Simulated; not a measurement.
# BPd3Nd, a composed functional: a self-consistent calculation at fixed positions

Program: an electronic-structure code (development build), plane waves with its own PAW datasets. The cell is strained, with displaced atoms. It was generated, and needn't be a real material.

## Input

Lengths are in Å, energies in eV and positions fractional. Keys for the starting density, mixing and convergence are left out.

```yaml
crystal:
  lattice:
    - [4.033874, -0.05252, 0.027417]
    - [-0.05252, 4.077759, 0.065863]
    - [0.027417, 0.065863, 4.115244]
  atoms:
    - { symbol: B, position: [0.49635, 0.517499, 0.490853] }
    - { symbol: Pd, position: [0.990306, 0.516128, 0.505346] }
    - { symbol: Pd, position: [0.506787, 0.012782, 0.509202] }
    - { symbol: Pd, position: [0.479065, 0.487673, 0.020009] }
    - { symbol: Nd, position: [0.010007, 0.021992, 0.970813] }
kpoints:
  mp_grid: { grid: [5, 5, 5], shift: [0.0, 0.0, 0.0] }
magnetization:
  spin_polarized: false
scf:
  occupations: { method: gaussian, width: 0.0602 }
  lower_state_search: "off"
hamiltonian:
  pseudopotentials: { kind: paw }
  xc:
    exchange: { pbe: { weight: 1.0, kappa: 1.223, mu: 0.2637 } }
    correlation: pbe
basis:
  ecutwfc: 420
```

## Result

- Free energy: -28583.0065 eV per cell, -5716.6013 eV per atom (its zero depends on the PAW datasets)
- Energy extrapolated to zero smearing: -28582.9893 eV per cell
- Valence electrons: 71
- k-points at the start of the run: 63
- Spin: not polarised

Electrons near each atom are the smooth valence density's integral over a sphere (radii in Å: B 1.15, Pd 1.40, Nd 1.40). The spheres may overlap, only waves up to 11 Å⁻¹ are summed, and the values aren't ionic charges.

| Atom | Electrons |
|---|---|
| B 1 | 3.71 |
| Pd 2 | 17.90 |
| Pd 3 | 17.87 |
| Pd 4 | 17.87 |
| Nd 5 | 11.88 |

Long-wave Fourier components of the smooth valence density, as its integral over the cell times exp(-iG·r), in electrons:

| h k l | d, Å | Re | Im |
|---|---|---|---|
| 0 0 1 | 4.113 | -7.30 | 1.07 |
| 0 1 0 | 4.075 | -7.06 | -1.83 |
| 1 0 0 | 4.033 | -6.95 | -1.00 |
| 0 1 1 | 2.943 | -3.72 | 0.83 |
| 1 -1 0 | 2.905 | -3.62 | -1.00 |
| 1 0 1 | 2.900 | -3.85 | -0.63 |
| 1 0 -1 | 2.860 | -3.53 | -5.34 |
| 0 1 -1 | 2.849 | -3.90 | -4.97 |
| 1 1 0 | 2.829 | -4.06 | 2.78 |
| 1 -1 -1 | 2.387 | 31.4 | 3.83 |
| 1 1 1 | 2.367 | 31.2 | -1.64 |
| 1 -1 1 | 2.358 | 31.1 | 1.31 |
| 1 1 -1 | 2.297 | 29.4 | 0.83 |
| 0 0 2 | 2.057 | 26.5 | -2.05 |

This state isn't known to be the ground state.
